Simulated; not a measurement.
# Ge2Br6, r2SCAN: a self-consistent calculation at fixed positions

Program: an electronic-structure code (development build), plane waves with its own PAW datasets. The cell is a known structure type with other elements put in, then strained and with its atoms displaced. It was generated, and needn't be a real material.

## Input

Lengths are in Å, energies in eV and positions fractional. Keys for the starting density, mixing and convergence are left out.

```yaml
crystal:
  lattice:
    - [6.568444, -0.118274, 0.410784]
    - [-3.38665, 5.886063, -0.150173]
    - [0.450246, -3.825327, 6.157928]
  atoms:
    - { symbol: Ge, position: [0.330216, 0.644648, 0.001834] }
    - { symbol: Ge, position: [0.707265, 0.321596, 0.006543] }
    - { symbol: Br, position: [0.744804, 0.169152, 0.227876] }
    - { symbol: Br, position: [0.056981, 0.804903, 0.253263] }
    - { symbol: Br, position: [0.479961, 0.552125, 0.234624] }
    - { symbol: Br, position: [0.283035, 0.790687, 0.741073] }
    - { symbol: Br, position: [0.974342, 0.243488, 0.764682] }
    - { symbol: Br, position: [0.618127, 0.492626, 0.742935] }
kpoints:
  mp_grid: { grid: [3, 4, 3], shift: [0.0, 0.0, 0.0] }
magnetization:
  spin_polarized: false
scf:
  occupations: { method: fermi_dirac, width: 0.0622 }
  lower_state_search: "off"
hamiltonian:
  pseudopotentials: { kind: paw }
  xc: r2scan
basis:
  ecutwfc: 500
```

## Result

- Free energy: -25365.5839 eV per cell, -3170.6980 eV per atom (its zero depends on the PAW datasets)
- Energy extrapolated to zero smearing: -25365.5372 eV per cell
- Valence electrons: 70
- k-points at the start of the run: 19
- Spin: not polarised

Electrons near each atom are the smooth valence density's integral over a sphere (radii in Å: Ge 1.40, Br 1.40). The spheres may overlap, only waves up to 11 Å⁻¹ are summed, and the values aren't ionic charges.

| Atom | Electrons |
|---|---|
| Ge 1 | 12.75 |
| Ge 2 | 12.79 |
| Br 3 | 6.09 |
| Br 4 | 6.09 |
| Br 5 | 6.11 |
| Br 6 | 6.02 |
| Br 7 | 6.18 |
| Br 8 | 6.02 |

Long-wave Fourier components of the smooth valence density, as its integral over the cell times exp(-iG·r), in electrons:

| h k l | d, Å | Re | Im |
|---|---|---|---|
| 0 0 1 | 6.158 | 26.0 | -0.53 |
| 1 0 0 | 5.548 | -9.36 | 3.08 |
| 0 1 -1 | 5.518 | -14.6 | 0.18 |
| 1 -1 0 | 5.373 | -15.9 | 3.66 |
| 1 -1 1 | 5.138 | -15.5 | 2.71 |
| 0 1 0 | 4.976 | -16.5 | 0.39 |
| 1 0 -1 | 4.560 | -11.9 | 1.20 |
| 1 0 1 | 3.789 | -4.90 | 2.24 |
| 0 1 -2 | 3.580 | -7.49 | -3.41 |
| 1 -1 -1 | 3.447 | -10.4 | 4.65 |
| 1 -2 1 | 3.393 | 7.18 | -5.99 |
| 1 1 -1 | 3.283 | 9.88 | 2.20 |
| 1 -1 2 | 3.264 | -10.4 | 3.31 |
| 2 -1 0 | 3.264 | 12.4 | -4.61 |

This state isn't known to be the ground state.
